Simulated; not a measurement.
# Cs4H8Na2Ge2, PBE: a self-consistent calculation at fixed positions

Program: an electronic-structure code (development build), plane waves with its own PAW datasets. The cell is disordered. It was generated, and needn't be a real material.

## Input

Lengths are in Å, energies in eV and positions fractional. Keys for the starting density, mixing and convergence are left out.

```yaml
crystal:
  lattice:
    - [6.851327, -1.1613, 0.723354]
    - [0.225131, 6.367936, 0.672932]
    - [-1.290267, -0.485473, 7.09841]
  atoms:
    - { symbol: Cs, position: [0.235453, 0.336548, 0.32939] }
    - { symbol: Cs, position: [0.537422, 0.517495, 0.777599] }
    - { symbol: H, position: [0.531773, 0.995649, 0.27664] }
    - { symbol: H, position: [0.298034, 0.811776, 0.695687] }
    - { symbol: Cs, position: [0.005186, 0.279481, 0.792576] }
    - { symbol: Cs, position: [0.243012, 0.84663, 0.048806] }
    - { symbol: Na, position: [0.805494, 0.002237, 0.156414] }
    - { symbol: Na, position: [0.72388, 0.341692, 0.394432] }
    - { symbol: H, position: [0.988849, 0.515866, 0.076445] }
    - { symbol: H, position: [0.193274, 0.875643, 0.427651] }
    - { symbol: H, position: [0.548766, 0.110286, 0.935978] }
    - { symbol: H, position: [0.88395, 0.686163, 0.982219] }
    - { symbol: H, position: [0.875556, 0.338681, 0.114583] }
    - { symbol: H, position: [0.898679, 0.081864, 0.439314] }
    - { symbol: Ge, position: [0.571125, 0.710642, 0.330311] }
    - { symbol: Ge, position: [0.953844, 0.704918, 0.368393] }
kpoints:
  mp_grid: { grid: [3, 3, 3], shift: [0.0, 0.0, 0.5] }
magnetization:
  spin_polarized: false
scf:
  occupations: { method: fermi_dirac }
  lower_state_search: "off"
hamiltonian:
  pseudopotentials: { kind: paw }
  xc: pbe
basis:
  ecutwfc: 420
```

## Result

- Free energy: -34365.0271 eV per cell, -2147.8142 eV per atom (its zero depends on the PAW datasets)
- Energy extrapolated to zero smearing: -34364.9685 eV per cell
- Valence electrons: 90
- k-points at the start of the run: 14
- Spin: not polarised

Electrons near each atom are the smooth valence density's integral over a sphere (radii in Å: Cs 1.40, H 0.66, Na 1.40, Ge 1.40). The spheres may overlap, only waves up to 11 Å⁻¹ are summed, and the values aren't ionic charges.

| Atom | Electrons |
|---|---|
| Cs 1 | 6.75 |
| Cs 2 | 6.71 |
| H 3 | 0.61 |
| H 4 | 0.57 |
| Cs 5 | 6.72 |
| Cs 6 | 6.79 |
| Na 7 | 8.51 |
| Na 8 | 8.40 |
| H 9 | 0.54 |
| H 10 | 0.56 |
| H 11 | 0.58 |
| H 12 | 0.58 |
| H 13 | 0.61 |
| H 14 | 0.60 |
| Ge 15 | 12.84 |
| Ge 16 | 12.76 |

Long-wave Fourier components of the smooth valence density, as its integral over the cell times exp(-iG·r), in electrons:

| h k l | d, Å | Re | Im |
|---|---|---|---|
| 0 0 1 | 7.215 | -9.26 | -28.8 |
| 1 0 0 | 6.924 | 4.57 | 13.3 |
| 0 1 0 | 6.359 | -8.57 | 12.3 |
| 1 0 -1 | 5.150 | -10.5 | -5.51 |
| 1 -1 0 | 4.987 | 5.04 | 3.25 |
| 1 0 1 | 4.855 | 11.8 | -9.18 |
| 0 1 1 | 4.826 | 27.2 | -7.43 |
| 0 1 -1 | 4.718 | -2.99 | 0.10 |
| 1 1 0 | 4.430 | 4.16 | -5.39 |
| 1 -1 -1 | 4.223 | -4.76 | 9.54 |
| 1 -1 1 | 3.991 | -3.70 | 3.96 |
| 1 1 -1 | 3.812 | -3.60 | -4.72 |
| 1 1 1 | 3.739 | 10.9 | 7.64 |
| 0 0 2 | 3.608 | -12.2 | 24.8 |

This state isn't known to be the ground state.
